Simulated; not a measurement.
# B4Lu2, PBE: a self-consistent calculation at fixed positions

Program: an electronic-structure code (development build), plane waves with its own PAW datasets. The cell is strained, with displaced atoms. It was generated, and needn't be a real material.

## Input

Lengths are in Å, energies in eV and positions fractional. Keys for the starting density, mixing and convergence are left out.

```yaml
crystal:
  lattice:
    - [4.686439, 2.771193, 0.019881]
    - [-1.587348, 2.814843, -0.069273]
    - [0.050924, -0.061978, 3.673364]
  atoms:
    - { symbol: B, position: [0.183465, 0.4129, 0.507569] }
    - { symbol: B, position: [0.694023, 0.032793, 0.500934] }
    - { symbol: B, position: [0.334362, 0.01627, 0.517886] }
    - { symbol: B, position: [0.796638, 0.486023, 0.489225] }
    - { symbol: Lu, position: [0.975151, 0.966343, 0.053916] }
    - { symbol: Lu, position: [0.519584, 0.519738, 0.982171] }
kpoints:
  mp_grid: { grid: [4, 6, 5], shift: [0.0, 0.0, 0.0] }
magnetization:
  spin_polarized: false
scf:
  occupations: { method: fermi_dirac }
  lower_state_search: "off"
hamiltonian:
  pseudopotentials: { kind: paw }
  xc: pbe
basis:
  ecutwfc: 420
```

## Result

- Free energy: -30090.1287 eV per cell, -5015.0214 eV per atom (its zero depends on the PAW datasets)
- Energy extrapolated to zero smearing: -30090.0974 eV per cell
- Valence electrons: 62
- k-points at the start of the run: 62
- Spin: not polarised

Electrons near each atom are the smooth valence density's integral over a sphere (radii in Å: B 1.15, Lu 1.40). The spheres may overlap, only waves up to 11 Å⁻¹ are summed, and the values aren't ionic charges.

| Atom | Electrons |
|---|---|
| B 1 | 3.16 |
| B 2 | 3.42 |
| B 3 | 3.22 |
| B 4 | 3.37 |
| Lu 5 | 23.38 |
| Lu 6 | 23.38 |

Long-wave Fourier components of the smooth valence density, as the integral over the cell of the density times exp(-iG·r), in electrons:

| h k l | d, Å | Re | Im |
|---|---|---|---|
| 1 0 0 | 5.443 | -0.48 | 6.41 |
| 0 0 1 | 3.671 | 29.8 | -4.08 |
| 0 1 0 | 3.229 | -0.06 | 4.45 |
| 1 0 1 | 3.055 | 0.26 | -3.30 |
| 1 0 -1 | 3.032 | -1.70 | 12.3 |
| 1 1 0 | 2.803 | 29.1 | 1.59 |
| 1 -1 0 | 2.752 | 31.2 | -0.92 |
| 2 0 0 | 2.722 | 27.7 | 1.09 |
| 0 1 -1 | 2.478 | -2.01 | 12.3 |
| 0 1 1 | 2.374 | -0.23 | -0.63 |
| 1 1 -1 | 2.264 | 25.3 | 4.43 |
| 1 -1 1 | 2.246 | 27.7 | -3.77 |
| 2 0 1 | 2.195 | 29.3 | -2.23 |
| 1 1 1 | 2.193 | 28.4 | -1.33 |

This state isn't known to be the ground state.
